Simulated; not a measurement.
# La4CuLiO8, r2SCAN: a self-consistent calculation at fixed positions

Program: an electronic-structure code (development build), plane waves with its own PAW datasets. The cell is disordered. It was generated, and needn't be a real material.

## Input

Lengths are in Å, energies in eV and positions fractional. Keys for the starting density, mixing and convergence are left out.

```yaml
crystal:
  lattice:
    - [5.114505, -1.177442, 0.849338]
    - [0.363599, 6.298571, 0.02922]
    - [1.006049, 0.106145, 5.99673]
  atoms:
    - { symbol: La, position: [0.761817, 0.723713, 0.356961] }
    - { symbol: La, position: [0.076974, 0.092915, 0.787584] }
    - { symbol: La, position: [0.338219, 0.330321, 0.26181] }
    - { symbol: La, position: [0.216038, 0.612186, 0.806258] }
    - { symbol: Cu, position: [0.271793, 0.762784, 0.34799] }
    - { symbol: Li, position: [0.445568, 0.969736, 0.987005] }
    - { symbol: O, position: [0.798882, 0.343765, 0.988261] }
    - { symbol: O, position: [0.693877, 0.697339, 0.788039] }
    - { symbol: O, position: [0.831884, 0.462502, 0.680277] }
    - { symbol: O, position: [0.687175, 0.959465, 0.670159] }
    - { symbol: O, position: [0.853574, 0.167283, 0.183985] }
    - { symbol: O, position: [0.94493, 0.420907, 0.17946] }
    - { symbol: O, position: [0.525273, 0.377719, 0.840008] }
    - { symbol: O, position: [0.560486, 0.021812, 0.2622] }
kpoints:
  mp_grid: { grid: [4, 3, 3], shift: [0.0, 0.0, 0.0] }
magnetization:
  spin_polarized: false
scf:
  occupations: { method: fermi_dirac, width: 0.117 }
  lower_state_search: "off"
hamiltonian:
  pseudopotentials: { kind: paw }
  xc: r2scan
basis:
  ecutwfc: 500
```

## Result

- Free energy: -36429.6923 eV per cell, -2602.1209 eV per atom (its zero depends on the PAW datasets)
- Energy extrapolated to zero smearing: -36429.5564 eV per cell
- Valence electrons: 114
- k-points at the start of the run: 19
- Spin: not polarised

Electrons near each atom are the smooth valence density's integral over a sphere (radii in Å: La 1.40, Cu 1.40, Li 1.40, O 0.95). The spheres may overlap, only waves up to 11 Å⁻¹ are summed, and the values aren't ionic charges.

| Atom | Electrons |
|---|---|
| La 1 | 8.43 |
| La 2 | 8.35 |
| La 3 | 8.36 |
| La 4 | 8.46 |
| Cu 5 | 18.95 |
| Li 6 | 3.44 |
| O 7 | 5.67 |
| O 8 | 5.52 |
| O 9 | 5.58 |
| O 10 | 5.59 |
| O 11 | 5.69 |
| O 12 | 5.76 |
| O 13 | 5.64 |
| O 14 | 5.72 |

Long-wave Fourier components of the smooth valence density, as the integral over the cell of the density times exp(-iG·r), in electrons:

| h k l | d, Å | Re | Im |
|---|---|---|---|
| 0 1 0 | 6.198 | -6.46 | 8.64 |
| 0 0 1 | 5.753 | 0.26 | -8.28 |
| 1 0 0 | 4.963 | -1.55 | 1.48 |
| 1 0 1 | 4.554 | -8.76 | 10.4 |
| 0 1 1 | 4.417 | -0.96 | -25.1 |
| 1 -1 0 | 4.278 | -18.1 | 6.04 |
| 0 1 -1 | 4.042 | -8.86 | -14.5 |
| 1 -1 1 | 3.856 | 4.28 | 17.4 |
| 1 1 0 | 3.567 | 7.08 | -6.57 |
| 1 1 1 | 3.509 | 2.96 | -6.03 |
| 1 0 -1 | 3.272 | 14.7 | 5.58 |
| 1 -1 -1 | 3.124 | -2.94 | -19.7 |
| 0 2 0 | 3.099 | -9.30 | 5.86 |
| 1 0 2 | 2.933 | 21.0 | -8.54 |

This state isn't known to be the ground state.
